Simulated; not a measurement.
# Sr2Se2, r2SCAN: a self-consistent calculation at fixed positions

Program: an electronic-structure code (development build), plane waves with its own PAW datasets. The cell is disordered. It was generated, and needn't be a real material.

## Input

Lengths are in Å, energies in eV and positions fractional. Keys for the starting density, mixing and convergence are left out.

```yaml
crystal:
  lattice:
    - [5.01372, -0.11125, 1.038972]
    - [0.290321, 5.200718, 0.369376]
    - [0.877663, -0.131329, 5.112551]
  atoms:
    - { symbol: Sr, position: [0.450162, 0.273716, 0.148463] }
    - { symbol: Sr, position: [0.952605, 0.905609, 0.623249] }
    - { symbol: Se, position: [0.359165, 0.78941, 0.90121] }
    - { symbol: Se, position: [0.898959, 0.581618, 0.18021] }
kpoints:
  mp_grid: { grid: [4, 4, 4], shift: [0.0, 0.0, 0.0] }
magnetization:
  spin_polarized: false
scf:
  occupations: { method: cold, width: 0.0203 }
  lower_state_search: "off"
hamiltonian:
  pseudopotentials: { kind: paw }
  xc: r2scan
basis:
  ecutwfc: 500
```

## Result

- Free energy: -18070.7713 eV per cell, -4517.6928 eV per atom (its zero depends on the PAW datasets)
- Energy extrapolated to zero smearing: -18070.7713 eV per cell
- Valence electrons: 52
- k-points at the start of the run: 36
- Spin: not polarised

Electrons near each atom are the smooth valence density's integral over a sphere (radii in Å: Sr 1.40, Se 1.40). The spheres may overlap, only waves up to 11 Å⁻¹ are summed, and the values aren't ionic charges.

| Atom | Electrons |
|---|---|
| Sr 1 | 8.07 |
| Sr 2 | 8.07 |
| Se 3 | 15.19 |
| Se 4 | 15.13 |

Long-wave Fourier components of the smooth valence density, as the integral over the cell of the density times exp(-iG·r), in electrons:

| h k l | d, Å | Re | Im |
|---|---|---|---|
| 0 1 0 | 5.212 | -3.88 | 17.5 |
| 0 0 1 | 4.825 | 16.2 | -5.16 |
| 1 0 0 | 4.764 | 2.20 | -2.47 |
| 1 0 1 | 4.252 | -0.12 | -12.9 |
| 0 1 1 | 3.612 | -14.0 | 22.0 |
| 1 1 0 | 3.569 | -2.34 | -1.68 |
| 0 1 -1 | 3.473 | 2.26 | -8.54 |
| 1 -1 0 | 3.466 | -8.20 | -12.3 |
| 1 1 1 | 3.398 | 3.19 | 9.39 |
| 1 -1 1 | 3.200 | -27.2 | -2.30 |
| 1 0 -1 | 2.902 | -16.0 | -0.44 |
| 0 2 0 | 2.606 | -5.64 | 1.17 |
| 1 0 2 | 2.561 | 5.61 | -17.6 |
| 1 -1 -1 | 2.542 | 1.98 | -1.22 |

This state isn't known to be the ground state.
